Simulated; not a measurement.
# Ta, a composed functional: a self-consistent calculation at fixed positions

Program: an electronic-structure code (development build), plane waves with its own PAW datasets. The system is an isolated atom, molecule or cluster in a periodic box.

## Input

Lengths are in Å, energies in eV and positions fractional. Keys for the starting density, mixing and convergence are left out.

```yaml
crystal:
  lattice:
    - [10.666851, 0.0, 0.0]
    - [0.0, 10.666851, 0.0]
    - [0.0, 0.0, 10.666851]
  atoms:
    - { symbol: Ta, position: [0.5, 0.5, 0.5], spin: 3.0 }
kpoints:
  mp_grid: { grid: [1, 1, 1], shift: [0.0, 0.0, 0.0] }
magnetization:
  spin_polarized: true
scf:
  occupations: { method: fermi_dirac, width: 0.0856 }
hamiltonian:
  pseudopotentials: { kind: paw }
  xc: { exchange: r2scan, correlation: pbe }
basis:
  ecutwfc: 500
```

## Result

- Free energy: -9933.8217 eV per cell, -9933.8217 eV per atom (its zero depends on the PAW datasets)
- Energy extrapolated to zero smearing: -9933.8215 eV per cell
- Valence electrons: 13
- k-points at the start of the run: 1 (the crystal's symmetry wasn't imposed)
- Spin: collinear
- Total spin moment of the cell: about 3.0 μB

Electrons near each atom are the smooth valence density's integral over a sphere (radii in Å: Ta 1.40). The spheres may overlap, only waves up to 11 Å⁻¹ are summed, and the values aren't ionic charges. The spin moments are the program's own, from other spheres that don't overlap.

| Atom | Electrons | Spin moment, μB |
|---|---|---|
| Ta 1 | 10.74 | 3.00 |

Long-wave Fourier components of the smooth valence density, as its integral over the cell times exp(-iG·r), in electrons:

| h k l | d, Å | Re | Im |
|---|---|---|---|
| 0 0 1 | 10.667 | -12.1 | 0.00 |
| 0 1 0 | 10.667 | -12.1 | 0.00 |
| 1 0 0 | 10.667 | -12.1 | 0.00 |
| 0 1 1 | 7.543 | 11.4 | 0.00 |
| 0 1 -1 | 7.543 | 11.4 | 0.00 |
| 1 0 1 | 7.543 | 11.4 | 0.00 |
| 1 0 -1 | 7.543 | 11.4 | 0.00 |
| 1 1 0 | 7.543 | 11.4 | 0.00 |
| 1 -1 0 | 7.543 | 11.4 | 0.00 |
| 1 1 1 | 6.159 | -10.7 | 0.00 |
| 1 1 -1 | 6.159 | -10.7 | 0.00 |
| 1 -1 1 | 6.159 | -10.7 | 0.00 |
| 1 -1 -1 | 6.159 | -10.7 | 0.00 |
| 0 0 2 | 5.333 | 10.1 | 0.00 |

This state isn't known to be the ground state.
